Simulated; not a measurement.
# VP, PBE0: a self-consistent calculation at fixed positions

Program: an electronic-structure code (development build), plane waves with its own PAW datasets. The cell is a known structure type with other elements put in, then strained and with its atoms displaced. It was generated, and needn't be a real material.

## Input

Lengths are in Å, energies in eV and positions fractional. Keys for the starting density, mixing and convergence are left out.

```yaml
crystal:
  lattice:
    - [-0.022979, 2.430443, 2.579393]
    - [2.433891, -0.019018, 2.575431]
    - [2.394278, 2.386868, 0.020596]
  atoms:
    - { symbol: V, position: [0.015928, 0.003342, 0.917125] }
    - { symbol: P, position: [0.54851, 0.339512, 0.479342] }
kpoints:
  mp_grid: { grid: [4, 4, 4], shift: [0, 0, 0] }
magnetization:
  spin_polarized: false
scf:
  occupations: { method: gaussian, width: 0.1145 }
hamiltonian:
  pseudopotentials: { kind: paw }
  xc: pbe0
basis:
  ecutwfc: 420
```

## Result

The hybrid ran on the mesh above. Its free energy and density were then corrected to a 6×6×6 mesh, by adding the change that a PBE run showed between the two meshes.

- Free energy: -3667.5966 eV per cell, -1833.7983 eV per atom (its zero depends on the PAW datasets)
- Valence electrons: 18
- k-points at the start of the run: 36
- Spin: not polarised

Electrons near each atom are the smooth valence density's integral over a sphere (radii in Å: V 1.40, P 1.39). The spheres may overlap, only waves up to 11 Å⁻¹ are summed, and the values aren't ionic charges.

| Atom | Electrons |
|---|---|
| V 1 | 12.48 |
| P 2 | 5.06 |

Long-wave Fourier components of the smooth valence density, as the integral over the cell of the density times exp(-iG·r), in electrons:

| h k l | d, Å | Re | Im |
|---|---|---|---|
| 1 0 0 | 2.877 | 6.42 | -0.26 |
| 0 1 0 | 2.872 | 7.24 | -1.70 |
| 1 1 1 | 2.839 | 6.29 | 1.86 |
| 0 0 1 | 2.808 | 5.28 | 3.77 |
| 1 1 0 | 2.567 | 8.14 | -0.15 |
| 0 1 1 | 2.425 | 6.45 | 4.14 |
| 1 0 1 | 2.417 | 7.17 | 2.65 |
| 1 2 1 | 1.769 | 4.49 | 1.85 |
| 2 1 1 | 1.769 | 4.58 | 1.41 |
| 1 0 -1 | 1.757 | 3.83 | -2.75 |
| 0 1 -1 | 1.751 | 4.12 | -2.43 |
| 1 -1 0 | 1.735 | 4.67 | -0.39 |
| 1 1 2 | 1.690 | 2.67 | 3.51 |
| 2 1 0 | 1.536 | 3.98 | -0.64 |

This state isn't known to be the ground state.
